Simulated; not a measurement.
# MnSi7C8, PBE: a self-consistent calculation at fixed positions

Program: an electronic-structure code (development build), plane waves with its own PAW datasets. The cell is a crystal's, with a point defect. It was generated, and needn't be a real material.

## Input

Lengths are in Å, energies in eV and positions fractional. Keys for the starting density, mixing and convergence are left out.

```yaml
crystal:
  lattice:
    - [0.0, 4.33879646, 4.33879646]
    - [4.33879646, 0.0, 4.33879646]
    - [4.33879646, 4.33879646, 0.0]
  atoms:
    - { symbol: Mn, position: [0.0, 0.0, 0.0], spin: 4.0 }
    - { symbol: Si, position: [0.0, 0.0, 0.5] }
    - { symbol: Si, position: [0.0, 0.5, 0.0] }
    - { symbol: Si, position: [0.0, 0.5, 0.5] }
    - { symbol: Si, position: [0.5, 0.0, 0.0] }
    - { symbol: Si, position: [0.5, 0.0, 0.5] }
    - { symbol: Si, position: [0.5, 0.5, 0.0] }
    - { symbol: Si, position: [0.5, 0.5, 0.5] }
    - { symbol: C, position: [0.125, 0.125, 0.125] }
    - { symbol: C, position: [0.125, 0.125, 0.625] }
    - { symbol: C, position: [0.125, 0.625, 0.125] }
    - { symbol: C, position: [0.125, 0.625, 0.625] }
    - { symbol: C, position: [0.625, 0.125, 0.125] }
    - { symbol: C, position: [0.625, 0.125, 0.625] }
    - { symbol: C, position: [0.625, 0.625, 0.125] }
    - { symbol: C, position: [0.625, 0.625, 0.625] }
kpoints:
  mp_grid: { grid: [4, 4, 4], shift: [0.0, 0.0, 0.0] }
magnetization:
  spin_polarized: true
scf:
  occupations: { method: fermi_dirac, width: 0.0212 }
hamiltonian:
  pseudopotentials: { kind: paw }
  xc: pbe
basis:
  ecutwfc: 420
total_charge: -1
```

## Result

- Free energy: -10345.5803 eV per cell, -646.5988 eV per atom (its zero depends on the PAW datasets)
- Energy extrapolated to zero smearing: -10345.5771 eV per cell
- Valence electrons: 76
- k-points at the start of the run: 8
- Spin: collinear
- Total spin moment of the cell: about 3.8 μB

Electrons near each atom are the smooth valence density's integral over a sphere (radii in Å: Mn 1.40, Si 1.40, C 1.06). The spheres may overlap, only waves up to 11 Å⁻¹ are summed, and the values aren't ionic charges. The spin moments are the program's own, from other spheres that don't overlap.

| Atom | Electrons | Spin moment, μB |
|---|---|---|
| Mn 1 | 15.74 | 2.40 |
| Si 2 | 4.64 | 0.02 |
| Si 3 | 4.64 | 0.02 |
| Si 4 | 4.64 | 0.02 |
| Si 5 | 4.64 | 0.02 |
| Si 6 | 4.64 | 0.02 |
| Si 7 | 4.64 | 0.02 |
| Si 8 | 4.64 | 0.01 |
| C 9 | 4.28 | 0.01 |
| C 10 | 4.28 | 0.01 |
| C 11 | 4.28 | 0.01 |
| C 12 | 4.31 | 0.01 |
| C 13 | 4.28 | 0.01 |
| C 14 | 4.31 | 0.01 |
| C 15 | 4.31 | 0.01 |
| C 16 | 4.31 | 0.01 |

Long-wave Fourier components of the smooth valence density, as its integral over the cell times exp(-iG·r), in electrons:

| h k l | d, Å | Re | Im |
|---|---|---|---|
| 0 0 1 | 5.010 | 10.5 | -0.03 |
| 0 1 0 | 5.010 | 10.5 | -0.03 |
| 1 0 0 | 5.010 | 10.5 | -0.03 |
| 1 1 1 | 5.010 | 10.5 | 0.03 |
| 0 1 1 | 4.339 | 10.2 | 0.00 |
| 1 0 1 | 4.339 | 10.2 | 0.00 |
| 1 1 0 | 4.339 | 10.2 | 0.00 |
| 0 1 -1 | 3.068 | 9.42 | 0.00 |
| 1 0 -1 | 3.068 | 9.42 | 0.00 |
| 1 1 2 | 3.068 | 9.42 | 0.00 |
| 1 2 1 | 3.068 | 9.42 | 0.00 |
| 1 -1 0 | 3.068 | 9.42 | 0.00 |
| 2 1 1 | 3.068 | 9.42 | 0.00 |
| 0 1 2 | 2.616 | 8.82 | 0.06 |

This state isn't known to be the ground state.
